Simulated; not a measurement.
# Co4C2, a composed functional: a self-consistent calculation at fixed positions

Program: an electronic-structure code (development build), plane waves with its own PAW datasets. The cell is strained, with displaced atoms. It was generated, and needn't be a real material.

## Input

Lengths are in Å, energies in eV and positions fractional. Keys for the starting density, mixing and convergence are left out.

```yaml
crystal:
  lattice:
    - [2.920234, -0.016333, -0.001717]
    - [-0.025069, 4.404057, -0.006601]
    - [-0.002591, -0.006489, 4.245581]
  atoms:
    - { symbol: Co, position: [0.013293, 0.363782, 0.255775] }
    - { symbol: Co, position: [0.543934, 0.132254, 0.768196] }
    - { symbol: Co, position: [0.98887, 0.668455, 0.718338] }
    - { symbol: Co, position: [0.502434, 0.866144, 0.212796] }
    - { symbol: C, position: [0.039183, 0.007896, 0.015228] }
    - { symbol: C, position: [0.506308, 0.486531, 0.490511] }
kpoints:
  mp_grid: { grid: [4, 3, 3], shift: [0, 0, 0] }
magnetization:
  spin_polarized: false
scf:
  occupations: { method: gaussian, width: 0.0124 }
hamiltonian:
  pseudopotentials: { kind: paw }
  xc:
    exchange: pbe
    correlation: pbe
    exx: { coeff: 0.347, omega: 0.173 }
total_charge: -1
basis:
  ecutwfc: 420
```

## Result

The hybrid ran on the mesh above. Its free energy and density were then corrected to a 6×4×4 mesh, by adding the change that a PBE run showed between the two meshes.

- Free energy: -20972.5726 eV per cell, -3495.4288 eV per atom (its zero depends on the PAW datasets)
- Valence electrons: 77
- k-points at the start of the run: 19
- Spin: not polarised

Electrons near each atom are the smooth valence density's integral over a sphere (radii in Å: Co 1.39, C 1.06). The spheres may overlap, only waves up to 11 Å⁻¹ are summed, and the values aren't ionic charges.

| Atom | Electrons |
|---|---|
| Co 1 | 18.01 |
| Co 2 | 17.89 |
| Co 3 | 17.76 |
| Co 4 | 18.12 |
| C 5 | 4.50 |
| C 6 | 4.23 |

Long-wave Fourier components of the smooth valence density, as its integral over the cell times exp(-iG·r), in electrons:

| h k l | d, Å | Re | Im |
|---|---|---|---|
| 0 1 0 | 4.404 | 2.87 | 1.41 |
| 0 0 1 | 4.246 | 1.62 | -0.42 |
| 0 1 -1 | 3.061 | 11.2 | -3.04 |
| 0 1 1 | 3.052 | 7.23 | 1.77 |
| 1 0 0 | 2.920 | 0.35 | 2.97 |
| 1 -1 0 | 2.446 | -24.9 | 0.90 |
| 1 1 0 | 2.421 | -23.3 | 2.84 |
| 1 0 -1 | 2.407 | 1.55 | -0.15 |
| 1 0 1 | 2.405 | -7.70 | -0.31 |
| 0 2 0 | 2.202 | -5.95 | 1.49 |
| 0 0 2 | 2.123 | -35.6 | -5.56 |
| 1 -1 1 | 2.120 | 28.4 | 2.01 |
| 1 -1 -1 | 2.119 | -31.3 | 3.13 |
| 1 1 -1 | 2.106 | 30.7 | -6.29 |

This state isn't known to be the ground state.
